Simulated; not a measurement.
# Ge2Zn4, a composed functional: a self-consistent calculation at fixed positions

Program: an electronic-structure code (development build), plane waves with its own PAW datasets. The cell is a known structure type with other elements put in, then strained and with its atoms displaced. It was generated, and needn't be a real material.

## Input

Lengths are in Å, energies in eV and positions fractional. Keys for the starting density, mixing and convergence are left out.

```yaml
crystal:
  lattice:
    - [-2.035504, 3.417193, 3.651806]
    - [4.112598, -0.007354, 0.032015]
    - [2.023712, 3.212421, -3.461956]
  atoms:
    - { symbol: Ge, position: [0.7865, 0.534814, 0.723198] }
    - { symbol: Ge, position: [0.215101, 0.479815, 0.278373] }
    - { symbol: Zn, position: [0.23365, 0.166804, 0.913356] }
    - { symbol: Zn, position: [0.590206, 0.163576, 0.271374] }
    - { symbol: Zn, position: [0.786465, 0.847736, 0.10667] }
    - { symbol: Zn, position: [0.374903, 0.83359, 0.73923] }
kpoints:
  mp_grid: { grid: [2, 3, 3], shift: [0, 0, 0] }
magnetization:
  spin_polarized: false
scf:
  occupations: { method: methfessel_paxton, width: 0.1877 }
hamiltonian:
  pseudopotentials: { kind: paw }
  xc:
    exchange: pbe
    correlation: pbe
    exx: { coeff: 0.243, omega: 0.185 }
basis:
  ecutwfc: 420
```

## Result

The hybrid ran on the mesh above. Its free energy and density were then corrected to a 4×5×4 mesh, by adding the change that a PBE run showed between the two meshes.

- Free energy: -21865.1314 eV per cell, -3644.1886 eV per atom (its zero depends on the PAW datasets)
- Valence electrons: 76
- k-points at the start of the run: 10
- Spin: not polarised

Electrons near each atom are the smooth valence density's integral over a sphere (radii in Å: Ge 1.40, Zn 1.40). The spheres may overlap, only waves up to 11 Å⁻¹ are summed, and the values aren't ionic charges.

| Atom | Electrons |
|---|---|
| Ge 1 | 12.68 |
| Ge 2 | 12.76 |
| Zn 3 | 11.59 |
| Zn 4 | 11.44 |
| Zn 5 | 11.42 |
| Zn 6 | 11.45 |

Long-wave Fourier components of the smooth valence density, as its integral over the cell times exp(-iG·r), in electrons:

| h k l | d, Å | Re | Im |
|---|---|---|---|
| 1 0 0 | 4.996 | -7.29 | -2.02 |
| 0 0 1 | 4.723 | 10.6 | -0.97 |
| 0 1 0 | 3.587 | -1.50 | 0.58 |
| 1 0 -1 | 3.568 | 1.66 | -1.43 |
| 1 -1 -1 | 3.539 | -2.63 | 0.58 |
| 1 -1 0 | 3.500 | -1.28 | -2.05 |
| 0 1 1 | 3.487 | 0.21 | -1.41 |
| 1 0 1 | 3.311 | 4.43 | -0.41 |
| 1 1 0 | 2.549 | -15.9 | 1.84 |
| 2 -1 -1 | 2.520 | -15.7 | 0.69 |
| 2 0 0 | 2.498 | -26.4 | 2.69 |
| 0 1 -1 | 2.478 | 17.3 | 0.26 |
| 1 1 1 | 2.463 | 27.6 | 0.91 |
| 2 -1 0 | 2.457 | 26.7 | 3.86 |

This state isn't known to be the ground state.
